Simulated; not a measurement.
# CsSe3Zn4, r2SCAN with spin-orbit coupling: a self-consistent calculation at fixed positions

Program: an electronic-structure code (development build), plane waves with its own PAW datasets. The cell is a known structure type with other elements put in, at an estimated volume. It was generated, and needn't be a real material.

## Input

Lengths are in Å, energies in eV and positions fractional. Keys for the starting density, mixing and convergence are left out.

```yaml
crystal:
  lattice:
    - [4.229636, 0.0, 0.0]
    - [0.0, 4.229636, 0.0]
    - [0.0, 0.0, 10.697656]
  atoms:
    - { symbol: Cs, position: [0.0, 0.0, 0.5] }
    - { symbol: Se, position: [0.5, 0.5, 0.27771] }
    - { symbol: Se, position: [0.5, 0.5, 0.72229] }
    - { symbol: Se, position: [0.0, 0.0, 0.0] }
    - { symbol: Zn, position: [0.0, 0.5, 0.15339] }
    - { symbol: Zn, position: [0.5, 0.0, 0.15339] }
    - { symbol: Zn, position: [0.0, 0.5, 0.84661] }
    - { symbol: Zn, position: [0.5, 0.0, 0.84661] }
kpoints:
  mp_grid: { grid: [4, 4, 2], shift: [0.0, 0.0, 0.5] }
magnetization:
  noncollinear: true
  spin_orbit: true
scf:
  occupations: { method: fermi_dirac }
hamiltonian:
  pseudopotentials: { kind: paw_fr }
  xc: r2scan
basis:
  ecutwfc: 500
```

## Result

- Free energy: -35393.7010 eV per cell, -4424.2126 eV per atom (its zero depends on the PAW datasets)
- Energy extrapolated to zero smearing: -35393.6264 eV per cell
- Valence electrons: 105
- k-points at the start of the run: 6
- Spin: spinor wavefunctions, with every site's spin moment under 0.01 μB

Electrons near each atom are the smooth valence density's integral over a sphere (radii in Å: Cs 1.40, Se 1.40, Zn 1.40). The spheres may overlap, only waves up to 11 Å⁻¹ are summed, and the values aren't ionic charges.

| Atom | Electrons |
|---|---|
| Cs 1 | 6.76 |
| Se 2 | 15.20 |
| Se 3 | 15.20 |
| Se 4 | 15.17 |
| Zn 5 | 11.26 |
| Zn 6 | 11.26 |
| Zn 7 | 11.26 |
| Zn 8 | 11.26 |

Long-wave Fourier components of the smooth valence density, as its integral over the cell times exp(-iG·r), in electrons:

| h k l | d, Å | Re | Im |
|---|---|---|---|
| 0 0 1 | 10.698 | 28.4 | 0.00 |
| 0 0 2 | 5.349 | -21.0 | 0.00 |
| 0 1 0 | 4.230 | -8.16 | 0.00 |
| 1 0 0 | 4.230 | -8.16 | 0.00 |
| 0 1 1 | 3.933 | 12.4 | 0.00 |
| 0 1 -1 | 3.933 | 12.4 | 0.00 |
| 1 0 1 | 3.933 | 12.4 | 0.00 |
| 1 0 -1 | 3.933 | 12.4 | 0.00 |
| 0 0 3 | 3.566 | -15.3 | 0.00 |
| 0 1 2 | 3.318 | 36.9 | 0.00 |
| 0 1 -2 | 3.318 | 36.9 | 0.00 |
| 1 0 2 | 3.318 | 36.9 | 0.00 |
| 1 0 -2 | 3.318 | 36.9 | 0.00 |
| 1 1 0 | 2.991 | 1.89 | 0.00 |

This state isn't known to be the ground state.
